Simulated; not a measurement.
# TbPt3, PBE +U: a self-consistent calculation at fixed positions

Program: an electronic-structure code (development build), plane waves with its own PAW datasets. The cell is strained, with displaced atoms. It was generated, and needn't be a real material.

## Input

Lengths are in Å, energies in eV and positions fractional. Keys for the starting density, mixing and convergence are left out.

```yaml
crystal:
  lattice:
    - [4.059361, -0.075857, 0.077726]
    - [-0.075857, 4.035886, 0.010055]
    - [0.077726, 0.010055, 4.171528]
  atoms:
    - { symbol: Tb, position: [0.956372, 0.102073, 0.9972], spin: 6.0 }
    - { symbol: Pt, position: [0.019283, 0.540524, 0.51348] }
    - { symbol: Pt, position: [0.46886, 0.981442, 0.448384] }
    - { symbol: Pt, position: [0.47254, 0.461575, 0.946787] }
kpoints:
  mp_grid: { grid: [5, 5, 4], shift: [0.5, 0.5, 0.5] }
magnetization:
  spin_polarized: true
scf:
  occupations: { method: fermi_dirac }
hamiltonian:
  pseudopotentials: { kind: paw }
  xc: pbe
  hubbard:
    projectors: all-electron-ortho-atomic
    sites: [{ species: Tb, l: f, u_eff: 3.07 }]
basis:
  ecutwfc: 420
```

## Result

- Free energy: -47514.3743 eV per cell, -11878.5936 eV per atom (its zero depends on the PAW datasets)
- Energy extrapolated to zero smearing: -47514.3328 eV per cell
- Valence electrons: 73
- k-points at the start of the run: 50
- Spin: collinear
- Total spin moment of the cell: about 6.0 μB

Electrons near each atom are the smooth valence density's integral over a sphere (radii in Å: Tb 1.40, Pt 1.40). The spheres may overlap, only waves up to 11 Å⁻¹ are summed, and the values aren't ionic charges. The spin moments are the program's own, from other spheres that don't overlap.

| Atom | Electrons | Spin moment, μB |
|---|---|---|
| Tb 1 | 17.27 | 5.92 |
| Pt 2 | 17.17 | -0.01 |
| Pt 3 | 17.10 | -0.01 |
| Pt 4 | 17.23 | 0.00 |

Eigenvalues of the Hubbard occupation matrices (spin up; spin down):

- Tb 1 4f: 1.00 1.00 1.00 1.00 1.00 1.00 1.00; 0.01 0.01 0.02 0.02 0.02 0.03 0.99

Long-wave Fourier components of the smooth valence density, as the integral over the cell of the density times exp(-iG·r), in electrons:

| h k l | d, Å | Re | Im |
|---|---|---|---|
| 0 0 1 | 4.169 | 0.54 | 1.53 |
| 1 0 0 | 4.055 | 0.34 | -2.76 |
| 0 1 0 | 4.034 | -1.52 | -6.70 |
| 1 0 1 | 2.964 | 0.33 | 5.62 |
| 1 -1 0 | 2.915 | -3.61 | 5.96 |
| 0 1 1 | 2.908 | 0.72 | -20.4 |
| 0 1 -1 | 2.890 | -1.54 | -5.52 |
| 1 0 -1 | 2.853 | 0.37 | 3.49 |
| 1 1 0 | 2.808 | 0.32 | 0.78 |
| 1 -1 1 | 2.415 | 30.2 | 13.5 |
| 1 -1 -1 | 2.364 | 29.4 | 3.75 |
| 1 1 1 | 2.362 | 28.7 | 3.72 |
| 1 1 -1 | 2.297 | 31.7 | -5.06 |
| 0 0 2 | 2.085 | 25.5 | 7.54 |

This state isn't known to be the ground state. An open f shell has many self-consistent states, and a run often ends in a higher one.
